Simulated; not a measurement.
# Sr3V4Li4, r2SCAN: a self-consistent calculation at fixed positions

Program: an electronic-structure code (development build), plane waves with its own PAW datasets. The cell is a known structure type with other elements put in, at an estimated volume. It was generated, and needn't be a real material.

## Input

Lengths are in Å, energies in eV and positions fractional. Keys for the starting density, mixing and convergence are left out.

```yaml
crystal:
  lattice:
    - [0.0, 6.691912, 0.0]
    - [4.387641, 0.0, 0.0]
    - [2.19382, 3.345956, -7.296409]
  atoms:
    - { symbol: Sr, position: [0.0, 0.0, 0.0] }
    - { symbol: Sr, position: [0.6315, 0.1315, 0.737] }
    - { symbol: Sr, position: [0.3685, 0.8685, 0.263] }
    - { symbol: V, position: [0.67334, 0.5, 0.0] }
    - { symbol: V, position: [0.32666, 0.5, 0.0] }
    - { symbol: V, position: [0.21219, 0.21219, 0.57562] }
    - { symbol: V, position: [0.78781, 0.78781, 0.42438] }
    - { symbol: Li, position: [0.6221, 0.3211, 0.3578] }
    - { symbol: Li, position: [0.0201, 0.3211, 0.3578] }
    - { symbol: Li, position: [0.3779, 0.6789, 0.6422] }
    - { symbol: Li, position: [0.9799, 0.6789, 0.6422] }
kpoints:
  mp_grid: { grid: [3, 4, 3], shift: [0.0, 0.5, 0.0] }
magnetization:
  spin_polarized: false
scf:
  occupations: { method: fermi_dirac, width: 0.0532 }
  lower_state_search: "off"
hamiltonian:
  pseudopotentials: { kind: paw }
  xc: r2scan
basis:
  ecutwfc: 500
```

## Result

- Free energy: -23140.0905 eV per cell, -2103.6446 eV per atom (its zero depends on the PAW datasets)
- Energy extrapolated to zero smearing: -23140.0105 eV per cell
- Valence electrons: 94
- k-points at the start of the run: 12
- Spin: not polarised

Electrons near each atom are the smooth valence density's integral over a sphere (radii in Å: Sr 1.40, V 1.40, Li 1.40). The spheres may overlap, only waves up to 11 Å⁻¹ are summed, and the values aren't ionic charges.

| Atom | Electrons |
|---|---|
| Sr 1 | 8.20 |
| Sr 2 | 8.22 |
| Sr 3 | 8.22 |
| V 4 | 12.08 |
| V 5 | 12.08 |
| V 6 | 11.87 |
| V 7 | 11.87 |
| Li 8 | 3.05 |
| Li 9 | 3.05 |
| Li 10 | 3.05 |
| Li 11 | 3.05 |

Long-wave Fourier components of the smooth valence density, as its integral over the cell times exp(-iG·r), in electrons:

| h k l | d, Å | Re | Im |
|---|---|---|---|
| 0 0 1 | 7.296 | 2.96 | 0.00 |
| 1 0 0 | 6.083 | -6.77 | 0.00 |
| 1 0 1 | 6.083 | -6.77 | 0.00 |
| 0 1 1 | 4.202 | -4.33 | 0.00 |
| 0 1 0 | 4.202 | -4.33 | 0.00 |
| 1 0 -1 | 3.935 | -9.10 | 0.00 |
| 1 0 2 | 3.935 | -9.10 | 0.00 |
| 1 1 1 | 3.669 | 19.2 | 0.00 |
| 1 -1 0 | 3.669 | 19.2 | 0.00 |
| 0 0 2 | 3.648 | 22.5 | 0.00 |
| 2 0 1 | 3.346 | 17.1 | 0.00 |
| 1 1 0 | 3.278 | 0.19 | 0.00 |
| 1 -1 -1 | 3.278 | 0.18 | 0.00 |
| 1 -1 1 | 3.278 | 0.19 | 0.00 |

This state isn't known to be the ground state.
